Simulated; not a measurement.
# CoF2O2H4, a composed functional: a self-consistent calculation at fixed positions

Program: an electronic-structure code (development build), plane waves with its own PAW datasets. The cell is a known structure type with other elements put in, at an estimated volume. It was generated, and needn't be a real material.

## Input

Lengths are in Å, energies in eV and positions fractional. Keys for the starting density, mixing and convergence are left out.

```yaml
crystal:
  lattice:
    - [3.209092, 3.783905, 0.0]
    - [3.209092, -3.783905, 0.0]
    - [0.419766, 0.0, -3.145987]
  atoms:
    - { symbol: Co, position: [0.0, 0.0, 0.0] }
    - { symbol: F, position: [0.2385, 0.2385, 0.4384] }
    - { symbol: F, position: [0.7615, 0.7615, 0.5616] }
    - { symbol: O, position: [0.2396, 0.7604, 0.0] }
    - { symbol: O, position: [0.7604, 0.2396, 0.0] }
    - { symbol: H, position: [0.399, 0.781, 0.861] }
    - { symbol: H, position: [0.219, 0.601, 0.139] }
    - { symbol: H, position: [0.601, 0.219, 0.139] }
    - { symbol: H, position: [0.781, 0.399, 0.861] }
kpoints:
  mp_grid: { grid: [2, 2, 4], shift: [0, 0, 0] }
magnetization:
  spin_polarized: false
scf:
  occupations: { method: fermi_dirac }
hamiltonian:
  pseudopotentials: { kind: paw }
  xc:
    exchange: pbe
    correlation: pbe
    exx: [{ coeff: 0.158, omega: 0.822 }, { coeff: 0.058 }]
basis:
  ecutwfc: 420
```

## Result

The hybrid ran on the mesh above. Its free energy and density were then corrected to a 4×4×6 mesh, by adding the change that a PBE run showed between the two meshes.

- Free energy: -7937.1111 eV per cell, -881.9012 eV per atom (its zero depends on the PAW datasets)
- Valence electrons: 47
- k-points at the start of the run: 9
- Spin: not polarised

Electrons near each atom are the smooth valence density's integral over a sphere (radii in Å: Co 1.39, F 0.96, O 0.95, H 0.66). The spheres may overlap, only waves up to 11 Å⁻¹ are summed, and the values aren't ionic charges.

| Atom | Electrons |
|---|---|
| Co 1 | 17.00 |
| F 2 | 6.68 |
| F 3 | 6.68 |
| O 4 | 6.30 |
| O 5 | 6.30 |
| H 6 | 1.38 |
| H 7 | 1.38 |
| H 8 | 1.38 |
| H 9 | 1.38 |

Long-wave Fourier components of the smooth valence density, as its integral over the cell times exp(-iG·r), in electrons:

| h k l | d, Å | Re | Im |
|---|---|---|---|
| 0 1 0 | 4.870 | 15.6 | 0.00 |
| 1 0 0 | 4.870 | 15.6 | 0.00 |
| 1 -1 0 | 3.784 | 14.0 | 0.00 |
| 1 1 0 | 3.181 | 11.9 | 0.00 |
| 0 0 1 | 3.146 | 12.9 | 0.00 |
| 0 1 1 | 2.774 | 7.28 | 0.00 |
| 1 0 1 | 2.774 | 7.28 | 0.00 |
| 0 1 -1 | 2.528 | 14.9 | 0.00 |
| 1 0 -1 | 2.528 | 14.9 | 0.00 |
| 0 2 0 | 2.435 | -6.68 | 0.00 |
| 2 0 0 | 2.435 | -6.68 | 0.00 |
| 1 -1 1 | 2.419 | -6.21 | 0.00 |
| 1 -1 -1 | 2.419 | -6.21 | 0.00 |
| 1 1 1 | 2.401 | 28.3 | 0.00 |

This state isn't known to be the ground state.
